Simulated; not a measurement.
# Hf2Co2SiH, a composed functional: a self-consistent calculation at fixed positions

Program: an electronic-structure code (development build), plane waves with its own PAW datasets. The cell is a known structure type with other elements put in, at an estimated volume. It was generated, and needn't be a real material.

## Input

Lengths are in Å, energies in eV and positions fractional. Keys for the starting density, mixing and convergence are left out.

```yaml
crystal:
  lattice:
    - [-1.859131, 2.848051, 4.160846]
    - [3.718263, 0.0, 0.0]
    - [1.859131, 2.848051, -4.160846]
  atoms:
    - { symbol: Hf, position: [0.30941, 0.80941, 0.69059] }
    - { symbol: Hf, position: [0.69059, 0.19059, 0.30941] }
    - { symbol: Co, position: [0.7949, 0.5, 0.7949] }
    - { symbol: Co, position: [0.2051, 0.5, 0.2051] }
    - { symbol: Si, position: [0.0, 0.0, 0.0] }
    - { symbol: H, position: [0.5, 0.5, 0.5] }
kpoints:
  mp_grid: { grid: [2, 3, 2], shift: [0, 0, 0] }
magnetization:
  spin_polarized: false
scf:
  occupations: { method: fermi_dirac }
hamiltonian:
  pseudopotentials: { kind: paw }
  xc:
    exchange: pbe
    correlation: pbe
    exx: { coeff: 0.323, omega: 0.106 }
basis:
  ecutwfc: 420
```

## Result

The hybrid ran on the mesh above. Its free energy and density were then corrected to a 4×5×4 mesh, by adding the change that a PBE run showed between the two meshes.

- Free energy: -42343.1092 eV per cell, -7057.1849 eV per atom (its zero depends on the PAW datasets)
- Valence electrons: 91
- k-points at the start of the run: 6
- Spin: not polarised

Electrons near each atom are the smooth valence density's integral over a sphere (radii in Å: Hf 1.40, Co 1.39, Si 1.40, H 0.66). The spheres may overlap, only waves up to 11 Å⁻¹ are summed, and the values aren't ionic charges.

| Atom | Electrons |
|---|---|
| Hf 1 | 23.63 |
| Hf 2 | 23.63 |
| Co 3 | 17.33 |
| Co 4 | 17.33 |
| Si 5 | 3.91 |
| H 6 | 0.70 |

Long-wave Fourier components of the smooth valence density, as its integral over the cell times exp(-iG·r), in electrons:

| h k l | d, Å | Re | Im |
|---|---|---|---|
| 0 0 1 | 4.700 | -5.67 | 0.00 |
| 1 0 0 | 4.700 | -5.67 | 0.00 |
| 1 0 -1 | 4.161 | 1.57 | 0.00 |
| 0 1 0 | 3.395 | -12.6 | 0.00 |
| 1 -1 -1 | 3.395 | -12.6 | 0.00 |
| 0 1 1 | 3.114 | -40.8 | 0.00 |
| 1 -1 0 | 3.114 | -40.8 | 0.00 |
| 1 0 1 | 2.848 | 13.6 | 0.00 |
| 1 0 -2 | 2.494 | 33.5 | 0.00 |
| 2 0 -1 | 2.494 | 33.5 | 0.00 |
| 0 1 -1 | 2.493 | 16.8 | 0.00 |
| 1 1 0 | 2.493 | 16.8 | 0.00 |
| 1 -1 -2 | 2.493 | 16.8 | 0.00 |
| 2 -1 -1 | 2.493 | 16.8 | 0.00 |

This state isn't known to be the ground state.
